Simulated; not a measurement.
# CsTa3O10Ca2, a composed functional: a self-consistent calculation at fixed positions

Program: an electronic-structure code (development build), plane waves with its own PAW datasets. The cell is strained, with displaced atoms. It was generated, and needn't be a real material.

## Input

Lengths are in Å, energies in eV and positions fractional. Keys for the starting density, mixing and convergence are left out.

```yaml
crystal:
  lattice:
    - [3.93243868, -0.00081771, 0.03248602]
    - [-0.00081771, 3.852653, 0.0181899]
    - [0.12818108, 0.07177243, 15.43782369]
  atoms:
    - { symbol: Cs, position: [0.50343178, 0.50295798, 0.4984934] }
    - { symbol: Ta, position: [0.99420677, 0.01193812, 0.00077427] }
    - { symbol: Ta, position: [0.01208069, 0.99112714, 0.28278165] }
    - { symbol: Ta, position: [0.98966614, 0.9845424, 0.72021297] }
    - { symbol: O, position: [0.98464153, 0.48812103, 0.25527567] }
    - { symbol: O, position: [0.50162927, 0.00679088, 0.25566305] }
    - { symbol: O, position: [0.00033861, 0.5138518, 0.74589999] }
    - { symbol: O, position: [0.49523417, 0.00861112, 0.74684887] }
    - { symbol: O, position: [0.99038035, 0.00249785, 0.12625113] }
    - { symbol: O, position: [0.9977816, 0.9953477, 0.87449109] }
    - { symbol: O, position: [0.01348115, 0.98743742, 0.39412909] }
    - { symbol: O, position: [0.00274035, 0.01620147, 0.61027474] }
    - { symbol: Ca, position: [0.51055494, 0.49385401, 0.14421132] }
    - { symbol: Ca, position: [0.50367972, 0.50210145, 0.85484499] }
    - { symbol: O, position: [0.00298245, 0.49744075, 0.00167276] }
    - { symbol: O, position: [0.49181991, 0.99287541, 0.99965474] }
kpoints:
  mp_grid: { grid: [5, 5, 2], shift: [0.0, 0.0, 0.0] }
magnetization:
  spin_polarized: false
scf:
  occupations: { method: cold, width: 0.2587 }
  lower_state_search: "off"
hamiltonian:
  pseudopotentials: { kind: paw }
  xc: { exchange: slater, correlation: pbe }
basis:
  ecutwfc: 420
```

## Result

- Free energy: -43232.1346 eV per cell, -2702.0084 eV per atom (its zero depends on the PAW datasets)
- Energy extrapolated to zero smearing: -43232.1346 eV per cell
- Valence electrons: 128
- k-points at the start of the run: 26
- Spin: not polarised

Electrons near each atom are the smooth valence density's integral over a sphere (radii in Å: Cs 1.40, Ta 1.40, O 0.95, Ca 1.40). The spheres may overlap, only waves up to 11 Å⁻¹ are summed, and the values aren't ionic charges.

| Atom | Electrons |
|---|---|
| Cs 1 | 6.65 |
| Ta 2 | 12.39 |
| Ta 3 | 12.36 |
| Ta 4 | 12.55 |
| O 5 | 5.74 |
| O 6 | 5.71 |
| O 7 | 5.77 |
| O 8 | 5.71 |
| O 9 | 5.65 |
| O 10 | 5.65 |
| O 11 | 5.75 |
| O 12 | 5.77 |
| Ca 13 | 8.36 |
| Ca 14 | 8.37 |
| O 15 | 5.79 |
| O 16 | 5.74 |

Long-wave Fourier components of the smooth valence density, as its integral over the cell times exp(-iG·r), in electrons:

| h k l | d, Å | Re | Im |
|---|---|---|---|
| 0 0 1 | 15.436 | 21.3 | 0.01 |
| 0 0 2 | 7.718 | -15.8 | 0.50 |
| 0 0 3 | 5.145 | 10.4 | -1.07 |
| 1 0 0 | 3.932 | 27.3 | 0.80 |
| 0 0 4 | 3.859 | 23.2 | -0.59 |
| 0 1 0 | 3.853 | 27.0 | 0.21 |
| 1 0 1 | 3.825 | 0.20 | 0.99 |
| 1 0 -1 | 3.795 | 0.63 | 0.82 |
| 0 1 1 | 3.746 | -0.58 | -0.58 |
| 0 1 -1 | 3.730 | 1.32 | -0.88 |
| 1 0 2 | 3.527 | -3.98 | -0.71 |
| 1 0 -2 | 3.480 | -6.24 | -0.37 |
| 0 1 2 | 3.460 | -6.35 | -0.69 |
| 0 1 -2 | 3.434 | -3.76 | -1.25 |

This state isn't known to be the ground state.
